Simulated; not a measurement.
# K2F6RhNa, PBE: a self-consistent calculation at fixed positions

Program: an electronic-structure code (development build), plane waves with its own PAW datasets. The cell is strained, with displaced atoms. It was generated, and needn't be a real material.

## Input

Lengths are in Å, energies in eV and positions fractional. Keys for the starting density, mixing and convergence are left out.

```yaml
crystal:
  lattice:
    - [0.161491, 4.124382, 4.162194]
    - [4.252639, 0.093941, 4.229743]
    - [4.360562, 4.299855, -0.013982]
  atoms:
    - { symbol: K, position: [0.211363, 0.250108, 0.287304] }
    - { symbol: K, position: [0.76453, 0.750824, 0.747744] }
    - { symbol: F, position: [0.7457, 0.232871, 0.264599] }
    - { symbol: F, position: [0.213616, 0.811838, 0.242103] }
    - { symbol: F, position: [0.246824, 0.809884, 0.72691] }
    - { symbol: F, position: [0.712979, 0.23747, 0.811013] }
    - { symbol: F, position: [0.278686, 0.215555, 0.768697] }
    - { symbol: F, position: [0.815236, 0.77206, 0.191757] }
    - { symbol: Rh, position: [0.062053, 0.005601, 0.996219] }
    - { symbol: Na, position: [0.512551, 0.480613, 0.507462] }
kpoints:
  mp_grid: { grid: [4, 4, 4], shift: [0.0, 0.5, 0.5] }
magnetization:
  spin_polarized: false
scf:
  occupations: { method: fermi_dirac }
  lower_state_search: "off"
hamiltonian:
  pseudopotentials: { kind: paw }
  xc: pbe
basis:
  ecutwfc: 420
```

## Result

- Free energy: -15819.3432 eV per cell, -1581.9343 eV per atom (its zero depends on the PAW datasets)
- Energy extrapolated to zero smearing: -15819.3409 eV per cell
- Valence electrons: 86
- k-points at the start of the run: 32
- Spin: not polarised

Electrons near each atom are the smooth valence density's integral over a sphere (radii in Å: K 1.40, F 0.96, Rh 1.40, Na 1.40). The spheres may overlap, only waves up to 11 Å⁻¹ are summed, and the values aren't ionic charges.

| Atom | Electrons |
|---|---|
| K 1 | 7.83 |
| K 2 | 7.81 |
| F 3 | 6.69 |
| F 4 | 6.90 |
| F 5 | 6.69 |
| F 6 | 6.68 |
| F 7 | 6.83 |
| F 8 | 6.69 |
| Rh 9 | 17.31 |
| Na 10 | 8.60 |

Long-wave Fourier components of the smooth valence density, as its integral over the cell times exp(-iG·r), in electrons:

| h k l | d, Å | Re | Im |
|---|---|---|---|
| 0 0 1 | 4.961 | 8.75 | 0.81 |
| 1 1 1 | 4.938 | 6.41 | -5.36 |
| 0 1 0 | 4.793 | 14.4 | -2.30 |
| 1 0 0 | 4.690 | 8.43 | -4.61 |
| 0 1 1 | 4.219 | 19.6 | 1.26 |
| 1 1 0 | 4.202 | 19.3 | -3.28 |
| 1 0 1 | 4.158 | 19.1 | -7.39 |
| 1 1 2 | 3.062 | 16.1 | -2.46 |
| 1 2 1 | 2.998 | 15.8 | -3.43 |
| 0 1 -1 | 2.986 | 17.2 | 0.65 |
| 1 0 -1 | 2.957 | 15.2 | 5.71 |
| 2 1 1 | 2.926 | 13.7 | -5.26 |
| 1 -1 0 | 2.871 | 15.5 | -13.2 |
| 1 2 2 | 2.591 | -1.32 | -3.48 |

This state isn't known to be the ground state.
